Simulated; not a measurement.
# Mn2O6Ba2, r2SCAN: a self-consistent calculation at fixed positions

Program: an electronic-structure code (development build), plane waves with its own PAW datasets. The cell is a known structure type with other elements put in, at an estimated volume. It was generated, and needn't be a real material.

## Input

Lengths are in Å, energies in eV and positions fractional. Keys for the starting density, mixing and convergence are left out.

```yaml
crystal:
  lattice:
    - [3.90874578, 0.0, 0.0]
    - [0.0, 3.90874578, 0.0]
    - [0.0, 0.0, 7.81749156]
  atoms:
    - { symbol: Mn, position: [0.0, 0.0, 0.0], spin: 4.5 }
    - { symbol: Mn, position: [0.0, 0.0, 0.5], spin: -4.5 }
    - { symbol: O, position: [0.5, 0.0, 0.0] }
    - { symbol: O, position: [0.5, 0.0, 0.5] }
    - { symbol: O, position: [0.0, 0.5, 0.0] }
    - { symbol: O, position: [0.0, 0.5, 0.5] }
    - { symbol: O, position: [0.0, 0.0, 0.25] }
    - { symbol: O, position: [0.0, 0.0, 0.75] }
    - { symbol: Ba, position: [0.5, 0.5, 0.25] }
    - { symbol: Ba, position: [0.5, 0.5, 0.75] }
kpoints:
  mp_grid: { grid: [5, 5, 3], shift: [0.0, 0.0, 0.0] }
magnetization:
  spin_polarized: true
scf:
  occupations: { method: fermi_dirac }
hamiltonian:
  pseudopotentials: { kind: paw }
  xc: r2scan
basis:
  ecutwfc: 500
```

## Result

- Free energy: -23157.4252 eV per cell, -2315.7425 eV per atom (its zero depends on the PAW datasets)
- Energy extrapolated to zero smearing: -23157.3903 eV per cell
- Valence electrons: 86
- k-points at the start of the run: 12
- Spin: collinear
- Total spin moment of the cell: about 0.0 μB

Electrons near each atom are the smooth valence density's integral over a sphere (radii in Å: Mn 1.40, O 0.95, Ba 1.40). The spheres may overlap, only waves up to 11 Å⁻¹ are summed, and the values aren't ionic charges. The spin moments are the program's own, from other spheres that don't overlap.

| Atom | Electrons | Spin moment, μB |
|---|---|---|
| Mn 1 | 15.24 | 2.53 |
| Mn 2 | 15.24 | -2.53 |
| O 3 | 5.72 | 0.07 |
| O 4 | 5.72 | -0.07 |
| O 5 | 5.72 | 0.07 |
| O 6 | 5.72 | -0.07 |
| O 7 | 5.71 | 0.00 |
| O 8 | 5.71 | 0.00 |
| Ba 9 | 7.48 | 0.00 |
| Ba 10 | 7.48 | 0.00 |

Long-wave Fourier components of the smooth valence density, as its integral over the cell times exp(-iG·r), in electrons:

| h k l | d, Å | Re | Im |
|---|---|---|---|
| 0 0 2 | 3.909 | 23.1 | 0.00 |
| 0 1 0 | 3.909 | 23.1 | 0.00 |
| 1 0 0 | 3.909 | 23.1 | 0.00 |
| 0 1 2 | 2.764 | 16.5 | 0.00 |
| 0 1 -2 | 2.764 | 16.5 | 0.00 |
| 1 0 2 | 2.764 | 16.5 | 0.00 |
| 1 0 -2 | 2.764 | 16.5 | 0.00 |
| 1 1 0 | 2.764 | 16.5 | 0.00 |
| 1 -1 0 | 2.764 | 16.5 | 0.00 |
| 1 1 2 | 2.257 | -7.88 | 0.00 |
| 1 1 -2 | 2.257 | -7.88 | 0.00 |
| 1 -1 2 | 2.257 | -7.88 | 0.00 |
| 1 -1 -2 | 2.257 | -7.88 | 0.00 |
| 0 0 4 | 1.954 | 33.7 | 0.00 |

This state isn't known to be the ground state.
